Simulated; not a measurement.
# Ge2Mg2Na4O8, r2SCAN: a self-consistent calculation at fixed positions

Program: an electronic-structure code (development build), plane waves with its own PAW datasets. The cell is a known structure type with other elements put in, at an estimated volume. It was generated, and needn't be a real material.

## Input

Lengths are in Å, energies in eV and positions fractional. Keys for the starting density, mixing and convergence are left out.

```yaml
crystal:
  lattice:
    - [7.190966, 0.0, 0.0]
    - [0.0, 5.611135, 0.0]
    - [0.006172, 0.0, 5.355804]
  atoms:
    - { symbol: Ge, position: [0.2471, 0.68457, 0.0045] }
    - { symbol: Ge, position: [0.7471, 0.31543, 0.5045] }
    - { symbol: Mg, position: [0.0, 0.18611, 0.0] }
    - { symbol: Mg, position: [0.5, 0.81389, 0.5] }
    - { symbol: Na, position: [0.2504, 0.3202, 0.4891] }
    - { symbol: Na, position: [0.7504, 0.6798, 0.9891] }
    - { symbol: Na, position: [0.9953, 0.8197, 0.4915] }
    - { symbol: Na, position: [0.4953, 0.1803, 0.9915] }
    - { symbol: O, position: [0.222, 0.3841, 0.9235] }
    - { symbol: O, position: [0.722, 0.6159, 0.4235] }
    - { symbol: O, position: [0.2741, 0.7067, 0.33] }
    - { symbol: O, position: [0.7741, 0.2933, 0.83] }
    - { symbol: O, position: [0.0473, 0.8465, 0.9205] }
    - { symbol: O, position: [0.5473, 0.1535, 0.4205] }
    - { symbol: O, position: [0.4515, 0.7933, 0.8629] }
    - { symbol: O, position: [0.9515, 0.2067, 0.3629] }
kpoints:
  mp_grid: { grid: [3, 3, 4], shift: [0.5, 0.0, 0.5] }
magnetization:
  spin_polarized: false
scf:
  occupations: { method: fermi_dirac }
  lower_state_search: "off"
hamiltonian:
  pseudopotentials: { kind: paw }
  xc: r2scan
basis:
  ecutwfc: 500
```

## Result

- Free energy: -22976.2656 eV per cell, -1436.0166 eV per atom (its zero depends on the PAW datasets)
- Energy extrapolated to zero smearing: -22976.2656 eV per cell
- Valence electrons: 132
- k-points at the start of the run: 12
- Spin: not polarised

Electrons near each atom are the smooth valence density's integral over a sphere (radii in Å: Ge 1.40, Mg 1.40, Na 1.40, O 0.95). The spheres may overlap, only waves up to 11 Å⁻¹ are summed, and the values aren't ionic charges.

| Atom | Electrons |
|---|---|
| Ge 1 | 15.02 |
| Ge 2 | 15.02 |
| Mg 3 | 9.77 |
| Mg 4 | 9.77 |
| Na 5 | 8.37 |
| Na 6 | 8.37 |
| Na 7 | 8.45 |
| Na 8 | 8.45 |
| O 9 | 5.80 |
| O 10 | 5.80 |
| O 11 | 5.81 |
| O 12 | 5.81 |
| O 13 | 5.79 |
| O 14 | 5.79 |
| O 15 | 5.79 |
| O 16 | 5.79 |

Long-wave Fourier components of the smooth valence density, as its integral over the cell times exp(-iG·r), in electrons:

| h k l | d, Å | Re | Im |
|---|---|---|---|
| 0 1 0 | 5.611 | -4.96 | 0.00 |
| 1 1 0 | 4.424 | 15.5 | -5.16 |
| 1 -1 0 | 4.424 | -15.5 | 5.16 |
| 1 0 1 | 4.298 | 4.26 | -18.2 |
| 1 0 -1 | 4.293 | 8.47 | -15.4 |
| 0 1 1 | 3.874 | 0.67 | 8.16 |
| 0 1 -1 | 3.874 | -0.67 | 8.16 |
| 2 0 0 | 3.595 | -7.82 | -0.17 |
| 1 1 1 | 3.412 | 2.49 | 4.45 |
| 1 -1 1 | 3.412 | 2.49 | 4.45 |
| 1 1 -1 | 3.409 | 0.43 | 5.73 |
| 1 -1 -1 | 3.409 | 0.43 | 5.73 |
| 2 1 0 | 3.027 | 40.0 | 0.70 |
| 2 -1 0 | 3.027 | 40.0 | 0.70 |

This state isn't known to be the ground state.
